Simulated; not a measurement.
# Si4Ag3Gd2, PBE: a self-consistent calculation at fixed positions

Program: an electronic-structure code (development build), plane waves with its own PAW datasets. The cell is a crystal's, with a point defect. It was generated, and needn't be a real material.

## Input

Lengths are in Å, energies in eV and positions fractional. Keys for the starting density, mixing and convergence are left out.

```yaml
crystal:
  lattice:
    - [-2.156111, 2.003599, 5.243437]
    - [4.19608, -0.039931, -0.029541]
    - [-0.079863, 8.30938, -0.145297]
  atoms:
    - { symbol: Si, position: [0.736049, 0.364489, 0.311668] }
    - { symbol: Si, position: [0.741838, 0.38229, 0.812773] }
    - { symbol: Si, position: [0.216262, 0.616615, 0.210107] }
    - { symbol: Si, position: [0.240979, 0.632619, 0.700166] }
    - { symbol: Ag, position: [0.498919, 0.235397, 0.614395] }
    - { symbol: Ag, position: [0.503951, 0.705663, 0.880146] }
    - { symbol: Ag, position: [0.514323, 0.774607, 0.384739] }
    - { symbol: Gd, position: [0.01016, 0.008073, 0.991854] }
    - { symbol: Gd, position: [0.983071, 0.965128, 0.514502] }
kpoints:
  mp_grid: { grid: [4, 5, 3], shift: [0.0, 0.5, 0.5] }
magnetization:
  spin_polarized: false
scf:
  occupations: { method: fermi_dirac }
  lower_state_search: "off"
hamiltonian:
  pseudopotentials: { kind: paw }
  xc: pbe
basis:
  ecutwfc: 420
```

## Result

- Free energy: -43967.0613 eV per cell, -4885.2290 eV per atom (its zero depends on the PAW datasets)
- Energy extrapolated to zero smearing: -43966.1851 eV per cell
- Valence electrons: 109
- k-points at the start of the run: 31
- Spin: not polarised

Electrons near each atom are the smooth valence density's integral over a sphere (radii in Å: Si 1.40, Ag 1.40, Gd 1.40). The spheres may overlap, only waves up to 11 Å⁻¹ are summed, and the values aren't ionic charges.

| Atom | Electrons |
|---|---|
| Si 1 | 3.50 |
| Si 2 | 3.50 |
| Si 3 | 3.15 |
| Si 4 | 3.52 |
| Ag 5 | 18.46 |
| Ag 6 | 18.39 |
| Ag 7 | 18.42 |
| Gd 8 | 15.77 |
| Gd 9 | 15.81 |

Long-wave Fourier components of the smooth valence density, as its integral over the cell times exp(-iG·r), in electrons:

| h k l | d, Å | Re | Im |
|---|---|---|---|
| 0 0 1 | 7.820 | -13.8 | 14.3 |
| 1 0 1 | 5.268 | 13.5 | -12.4 |
| 1 0 0 | 5.262 | -19.6 | 2.45 |
| 1 -1 0 | 3.917 | 21.9 | 11.9 |
| 0 0 2 | 3.910 | 23.9 | 14.3 |
| 0 1 0 | 3.877 | 19.2 | 16.1 |
| 1 0 2 | 3.817 | 13.8 | -14.7 |
| 1 0 -1 | 3.810 | 10.7 | 5.67 |
| 1 -1 1 | 3.713 | 14.6 | 15.8 |
| 0 1 1 | 3.641 | 3.58 | 5.17 |
| 0 1 -1 | 3.328 | -13.3 | 7.96 |
| 1 -1 -1 | 3.324 | -4.41 | 6.11 |
| 1 -1 2 | 2.980 | -12.3 | 2.49 |
| 0 1 2 | 2.923 | -11.8 | -1.52 |

This state isn't known to be the ground state.
